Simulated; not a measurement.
# Al3Tm2Si2, PBE: a self-consistent calculation at fixed positions

Program: an electronic-structure code (development build), plane waves with its own PAW datasets. The cell is strained, with displaced atoms. It was generated, and needn't be a real material.

## Input

Lengths are in Å, energies in eV and positions fractional. Keys for the starting density, mixing and convergence are left out.

```yaml
crystal:
  lattice:
    - [-0.002281, 4.017601, 0.040721]
    - [5.06461, -2.01166, -0.003195]
    - [1.176855, -0.066144, -6.50046]
  atoms:
    - { symbol: Al, position: [0.114642, 0.002686, 0.055096] }
    - { symbol: Tm, position: [0.630176, 0.220603, 0.653572] }
    - { symbol: Tm, position: [0.484775, 0.796617, 0.351065] }
    - { symbol: Al, position: [0.318093, 0.613417, 0.808314] }
    - { symbol: Al, position: [0.679646, 0.347765, 0.139311] }
    - { symbol: Si, position: [0.074281, 0.185855, 0.316876] }
    - { symbol: Si, position: [0.004632, 0.811359, 0.637487] }
kpoints:
  mp_grid: { grid: [5, 4, 3], shift: [0.0, 0.0, 0.0] }
magnetization:
  spin_polarized: false
scf:
  occupations: { method: fermi_dirac }
  lower_state_search: "off"
hamiltonian:
  pseudopotentials: { kind: paw }
  xc: pbe
basis:
  ecutwfc: 420
```

## Result

- Free energy: -28706.6554 eV per cell, -4100.9508 eV per atom (its zero depends on the PAW datasets)
- Energy extrapolated to zero smearing: -28706.3218 eV per cell
- Valence electrons: 63
- k-points at the start of the run: 31
- Spin: not polarised

Electrons near each atom are the smooth valence density's integral over a sphere (radii in Å: Al 1.40, Tm 1.40, Si 1.40). The spheres may overlap, only waves up to 11 Å⁻¹ are summed, and the values aren't ionic charges.

| Atom | Electrons |
|---|---|
| Al 1 | 2.31 |
| Tm 2 | 21.01 |
| Tm 3 | 21.20 |
| Al 4 | 2.26 |
| Al 5 | 2.28 |
| Si 6 | 3.88 |
| Si 7 | 3.66 |

Long-wave Fourier components of the smooth valence density, as its integral over the cell times exp(-iG·r), in electrons:

| h k l | d, Å | Re | Im |
|---|---|---|---|
| 0 0 1 | 6.503 | -23.4 | -0.51 |
| 0 1 0 | 4.986 | 10.7 | -0.77 |
| 0 1 1 | 4.340 | 18.7 | -3.72 |
| 1 0 0 | 3.729 | -26.3 | 9.61 |
| 1 -1 0 | 3.723 | -19.6 | 5.71 |
| 0 1 -1 | 3.660 | -28.9 | 1.32 |
| 1 -1 -1 | 3.355 | -9.18 | 3.05 |
| 1 0 1 | 3.302 | 4.28 | -2.30 |
| 0 0 2 | 3.252 | -12.1 | -0.78 |
| 1 0 -1 | 3.172 | 25.4 | -9.44 |
| 1 -1 1 | 3.120 | 30.6 | -11.0 |
| 0 1 2 | 2.972 | -29.7 | 2.60 |
| 1 1 0 | 2.564 | 6.19 | -2.55 |
| 1 -1 -2 | 2.558 | 26.5 | -7.76 |

This state isn't known to be the ground state.
